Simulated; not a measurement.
# C2SH6, PBE: a self-consistent calculation at fixed positions

Program: an electronic-structure code (development build), plane waves with its own PAW datasets. The system is an isolated atom, molecule or cluster in a periodic box.

## Input

Lengths are in Å, energies in eV and positions fractional. Keys for the starting density, mixing and convergence are left out.

```yaml
crystal:
  lattice:
    - [12.323429, 0.0, 0.0]
    - [0.0, 13.081187, 0.0]
    - [0.0, 0.0, 12.383553]
  atoms:
    - { symbol: C, position: [0.5263771, 0.567459652, 0.457526385] }
    - { symbol: C, position: [0.461535208, 0.523967986, 0.540866354] }
    - { symbol: S, position: [0.492789762, 0.377595059, 0.544903067] }
    - { symbol: H, position: [0.506481403, 0.544364749, 0.37608523] }
    - { symbol: H, position: [0.622079939, 0.556262436, 0.464023558] }
    - { symbol: H, position: [0.519502817, 0.643971826, 0.45619746] }
    - { symbol: H, position: [0.478125549, 0.554688964, 0.62391477] }
    - { symbol: H, position: [0.377920061, 0.532591155, 0.51840736] }
    - { symbol: H, position: [0.388354971, 0.356028174, 0.509069789] }
kpoints:
  mp_grid: { grid: [1, 1, 1], shift: [0.0, 0.0, 0.0] }
magnetization:
  spin_polarized: false
scf:
  occupations: { method: gaussian, width: 0.0268 }
  lower_state_search: "off"
hamiltonian:
  pseudopotentials: { kind: paw }
  xc: pbe
basis:
  ecutwfc: 420
```

## Result

- Free energy: -1499.7727 eV per cell, -166.6414 eV per atom (its zero depends on the PAW datasets)
- Energy extrapolated to zero smearing: -1499.7727 eV per cell
- Valence electrons: 20
- k-points at the start of the run: 1
- Spin: not polarised

Electrons near each atom are the smooth valence density's integral over a sphere (radii in Å: C 1.06, S 1.32, H 0.66). The spheres may overlap, only waves up to 11 Å⁻¹ are summed, and the values aren't ionic charges.

| Atom | Electrons |
|---|---|
| C 1 | 4.80 |
| C 2 | 4.53 |
| S 3 | 5.47 |
| H 4 | 0.89 |
| H 5 | 0.77 |
| H 6 | 1.00 |
| H 7 | 0.84 |
| H 8 | 0.90 |
| H 9 | 0.72 |

Long-wave Fourier components of the smooth valence density, as its integral over the cell times exp(-iG·r), in electrons:

| h k l | d, Å | Re | Im |
|---|---|---|---|
| 0 1 0 | 13.081 | -16.4 | -0.81 |
| 0 0 1 | 12.384 | -18.1 | 1.27 |
| 1 0 0 | 12.323 | -18.4 | -1.07 |
| 0 1 1 | 8.993 | 16.5 | -0.13 |
| 0 1 -1 | 8.993 | 13.2 | 1.69 |
| 1 1 0 | 8.970 | 14.2 | 1.60 |
| 1 -1 0 | 8.970 | 15.9 | 0.15 |
| 1 0 1 | 8.735 | 17.5 | -0.18 |
| 1 0 -1 | 8.735 | 15.7 | 2.18 |
| 1 1 1 | 7.264 | -15.1 | -0.53 |
| 1 1 -1 | 7.264 | -10.4 | -2.49 |
| 1 -1 1 | 7.264 | -13.7 | 0.60 |
| 1 -1 -1 | 7.264 | -15.2 | -0.83 |
| 0 2 0 | 6.541 | 8.40 | -0.57 |

This state isn't known to be the ground state.
